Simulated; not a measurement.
# Cl8Sn2N4, a composed functional: a self-consistent calculation at fixed positions

Program: an electronic-structure code (development build), plane waves with its own PAW datasets. The cell is a known structure type with other elements put in, at an estimated volume. It was generated, and needn't be a real material.

## Input

Lengths are in Å, energies in eV and positions fractional. Keys for the starting density, mixing and convergence are left out.

```yaml
crystal:
  lattice:
    - [0.0, 6.459532, 0.0]
    - [6.971124, -3.229766, 0.0]
    - [0.0, 0.0, -6.450556]
  atoms:
    - { symbol: Cl, position: [0.1496, 0.2992, 0.0] }
    - { symbol: Cl, position: [0.3504, 0.7008, 0.5] }
    - { symbol: Cl, position: [0.8504, 0.7008, 0.0] }
    - { symbol: Cl, position: [0.6496, 0.2992, 0.5] }
    - { symbol: Cl, position: [0.234, 0.0, 0.768] }
    - { symbol: Cl, position: [0.266, 0.0, 0.268] }
    - { symbol: Cl, position: [0.766, 0.0, 0.232] }
    - { symbol: Cl, position: [0.734, 0.0, 0.732] }
    - { symbol: Sn, position: [0.0, 0.0, 0.0] }
    - { symbol: Sn, position: [0.5, 0.0, 0.5] }
    - { symbol: "N", position: [0.3584, 0.7168, 0.0] }
    - { symbol: "N", position: [0.1416, 0.2832, 0.5] }
    - { symbol: "N", position: [0.6416, 0.2832, 0.0] }
    - { symbol: "N", position: [0.8584, 0.7168, 0.5] }
kpoints:
  mp_grid: { grid: [3, 3, 3], shift: [0.0, 0.0, 0.5] }
magnetization:
  spin_polarized: false
scf:
  occupations: { method: fermi_dirac }
  lower_state_search: "off"
hamiltonian:
  pseudopotentials: { kind: paw }
  xc: { exchange: r2scan, correlation: pbe }
basis:
  ecutwfc: 500
```

## Result

- Free energy: -22254.3112 eV per cell, -1589.5937 eV per atom (its zero depends on the PAW datasets)
- Energy extrapolated to zero smearing: -22253.7897 eV per cell
- Valence electrons: 104
- k-points at the start of the run: 8
- Spin: not polarised

Electrons near each atom are the smooth valence density's integral over a sphere (radii in Å: Cl 1.28, Sn 1.40, N 1.02). The spheres may overlap, only waves up to 11 Å⁻¹ are summed, and the values aren't ionic charges.

| Atom | Electrons |
|---|---|
| Cl 1 | 6.43 |
| Cl 2 | 6.43 |
| Cl 3 | 6.43 |
| Cl 4 | 6.43 |
| Cl 5 | 6.53 |
| Cl 6 | 6.53 |
| Cl 7 | 6.53 |
| Cl 8 | 6.53 |
| Sn 9 | 13.38 |
| Sn 10 | 13.38 |
| N 11 | 4.07 |
| N 12 | 4.07 |
| N 13 | 4.07 |
| N 14 | 4.07 |

Long-wave Fourier components of the smooth valence density, as its integral over the cell times exp(-iG·r), in electrons:

| h k l | d, Å | Re | Im |
|---|---|---|---|
| 0 1 0 | 6.971 | 37.4 | 0.00 |
| 1 0 1 | 4.338 | 22.3 | 0.00 |
| 1 0 -1 | 4.338 | 22.3 | 0.00 |
| 1 -1 1 | 4.338 | 22.3 | 0.00 |
| 1 -1 -1 | 4.338 | 22.3 | 0.00 |
| 0 2 0 | 3.486 | 7.45 | 0.00 |
| 1 1 1 | 3.256 | 14.6 | 0.00 |
| 1 1 -1 | 3.256 | 14.6 | 0.00 |
| 1 -2 1 | 3.256 | 14.6 | 0.00 |
| 1 -2 -1 | 3.256 | 14.6 | 0.00 |
| 2 -1 0 | 3.230 | 30.7 | 0.00 |
| 0 0 2 | 3.225 | 30.8 | 0.00 |
| 2 0 0 | 2.930 | -3.83 | 0.00 |
| 2 -2 0 | 2.930 | -3.83 | 0.00 |

This state isn't known to be the ground state.
